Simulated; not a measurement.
# Ge4N4Hg8, a composed functional: a self-consistent calculation at fixed positions

Program: an electronic-structure code (development build), plane waves with its own PAW datasets. The cell is a known structure type with other elements put in, at an estimated volume. It was generated, and needn't be a real material.

## Input

Lengths are in Å, energies in eV and positions fractional. Keys for the starting density, mixing and convergence are left out.

```yaml
crystal:
  lattice:
    - [6.231878, 0.0, 0.0]
    - [-3.115939, 5.396966, 0.0]
    - [0.0, 0.0, 10.486423]
  atoms:
    - { symbol: Ge, position: [0.3333, 0.6667, 0.75] }
    - { symbol: Ge, position: [0.6666, 0.3333, 0.25] }
    - { symbol: "N", position: [0.3333, 0.6667, 0.434] }
    - { symbol: "N", position: [0.6666, 0.3333, 0.934] }
    - { symbol: "N", position: [0.3333, 0.6667, 0.066] }
    - { symbol: "N", position: [0.6667, 0.3334, 0.566] }
    - { symbol: Ge, position: [0.0, 0.0, 0.0] }
    - { symbol: Ge, position: [0.0, 0.0, 0.5] }
    - { symbol: Hg, position: [0.5, 0.0, 0.0] }
    - { symbol: Hg, position: [0.5, 0.5, 0.5] }
    - { symbol: Hg, position: [0.0, 0.5, 0.0] }
    - { symbol: Hg, position: [0.5, 0.0, 0.5] }
    - { symbol: Hg, position: [0.5, 0.5, 0.0] }
    - { symbol: Hg, position: [0.0, 0.5, 0.5] }
    - { symbol: Hg, position: [0.3333, 0.6667, 0.25] }
    - { symbol: Hg, position: [0.6666, 0.3333, 0.75] }
kpoints:
  mp_grid: { grid: [4, 4, 2], shift: [0.0, 0.0, 0.5] }
magnetization:
  spin_polarized: false
scf:
  occupations: { method: fermi_dirac }
  lower_state_search: "off"
hamiltonian:
  pseudopotentials: { kind: paw }
  xc: { exchange: r2scan, correlation: pbe }
basis:
  ecutwfc: 500
```

## Result

- Free energy: -129333.8652 eV per cell, -8083.3666 eV per atom (its zero depends on the PAW datasets)
- Energy extrapolated to zero smearing: -129333.7476 eV per cell
- Valence electrons: 236
- k-points at the start of the run: 16
- Spin: not polarised

Electrons near each atom are the smooth valence density's integral over a sphere (radii in Å: Ge 1.40, N 1.02, Hg 1.40). The spheres may overlap, only waves up to 11 Å⁻¹ are summed, and the values aren't ionic charges.

| Atom | Electrons |
|---|---|
| Ge 1 | 12.54 |
| Ge 2 | 12.54 |
| N 3 | 5.39 |
| N 4 | 5.39 |
| N 5 | 5.39 |
| N 6 | 5.39 |
| Ge 7 | 12.53 |
| Ge 8 | 12.53 |
| Hg 9 | 19.16 |
| Hg 10 | 19.16 |
| Hg 11 | 19.16 |
| Hg 12 | 19.16 |
| Hg 13 | 19.16 |
| Hg 14 | 19.16 |
| Hg 15 | 19.10 |
| Hg 16 | 19.10 |

Long-wave Fourier components of the smooth valence density, as its integral over the cell times exp(-iG·r), in electrons:

| h k l | d, Å | Re | Im |
|---|---|---|---|
| 0 1 0 | 5.397 | -47.5 | 0.00 |
| 1 0 0 | 5.397 | -47.5 | -0.01 |
| 1 -1 0 | 5.397 | -47.5 | -0.01 |
| 0 0 2 | 5.243 | 79.0 | 0.00 |
| 0 1 1 | 4.799 | 13.7 | 0.00 |
| 0 1 -1 | 4.799 | -13.7 | 0.00 |
| 1 0 1 | 4.799 | -13.7 | 0.00 |
| 1 0 -1 | 4.799 | 13.7 | 0.00 |
| 1 -1 1 | 4.799 | 13.7 | 0.00 |
| 1 -1 -1 | 4.799 | -13.7 | 0.00 |
| 0 1 2 | 3.761 | 12.4 | 0.00 |
| 0 1 -2 | 3.761 | 12.4 | 0.00 |
| 1 0 2 | 3.761 | 12.4 | 0.01 |
| 1 0 -2 | 3.761 | 12.4 | 0.01 |

This state isn't known to be the ground state.
